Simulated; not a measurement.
# Li2Si2Sb2, PBE: a self-consistent calculation at fixed positions

Program: an electronic-structure code (development build), plane waves with its own PAW datasets. The cell is a known structure type with other elements put in, then strained and with its atoms displaced. It was generated, and needn't be a real material.

## Input

Lengths are in Å, energies in eV and positions fractional. Keys for the starting density, mixing and convergence are left out.

```yaml
crystal:
  lattice:
    - [1.771253, 2.957312, -0.059103]
    - [-1.876285, 3.017952, -0.034783]
    - [-0.073471, -0.16375, 10.903043]
  atoms:
    - { symbol: Li, position: [0.332951, 0.334453, 0.70102] }
    - { symbol: Li, position: [0.671749, 0.660945, 0.200313] }
    - { symbol: Si, position: [0.9919, 0.998416, 0.002488] }
    - { symbol: Si, position: [0.004808, 0.997403, 0.498496] }
    - { symbol: Sb, position: [0.333406, 0.327495, 0.392382] }
    - { symbol: Sb, position: [0.667844, 0.66465, 0.89029] }
kpoints:
  mp_grid: { grid: [6, 6, 2], shift: [0.5, 0.5, 0.0] }
magnetization:
  spin_polarized: false
scf:
  occupations: { method: fermi_dirac }
  lower_state_search: "off"
hamiltonian:
  pseudopotentials: { kind: paw }
  xc: pbe
basis:
  ecutwfc: 420
```

## Result

- Free energy: -14647.8305 eV per cell, -2441.3051 eV per atom (its zero depends on the PAW datasets)
- Energy extrapolated to zero smearing: -14647.8226 eV per cell
- Valence electrons: 44
- k-points at the start of the run: 36
- Spin: not polarised

Electrons near each atom are the smooth valence density's integral over a sphere (radii in Å: Li 1.40, Si 1.40, Sb 1.40). The spheres may overlap, only waves up to 11 Å⁻¹ are summed, and the values aren't ionic charges.

| Atom | Electrons |
|---|---|
| Li 1 | 2.54 |
| Li 2 | 2.53 |
| Si 3 | 3.73 |
| Si 4 | 3.81 |
| Sb 5 | 13.64 |
| Sb 6 | 13.60 |

Long-wave Fourier components of the smooth valence density, as its integral over the cell times exp(-iG·r), in electrons:

| h k l | d, Å | Re | Im |
|---|---|---|---|
| 0 0 1 | 10.898 | -0.10 | 0.06 |
| 0 0 2 | 5.449 | 6.63 | 21.5 |
| 0 0 3 | 3.633 | -0.37 | -0.32 |
| 0 1 0 | 3.160 | -8.38 | -0.22 |
| 1 0 0 | 3.065 | -8.34 | 0.06 |
| 0 1 -1 | 3.039 | 6.73 | 13.5 |
| 0 1 1 | 3.032 | -7.29 | 12.9 |
| 1 1 0 | 2.985 | -8.62 | -0.15 |
| 1 0 -1 | 2.972 | 6.83 | 13.1 |
| 1 0 1 | 2.929 | -6.58 | 12.8 |
| 1 1 -1 | 2.902 | -6.24 | -12.6 |
| 1 1 1 | 2.857 | 6.67 | -12.1 |
| 0 1 -2 | 2.739 | 1.37 | 6.71 |
| 0 1 2 | 2.729 | 1.67 | -7.03 |

This state isn't known to be the ground state.
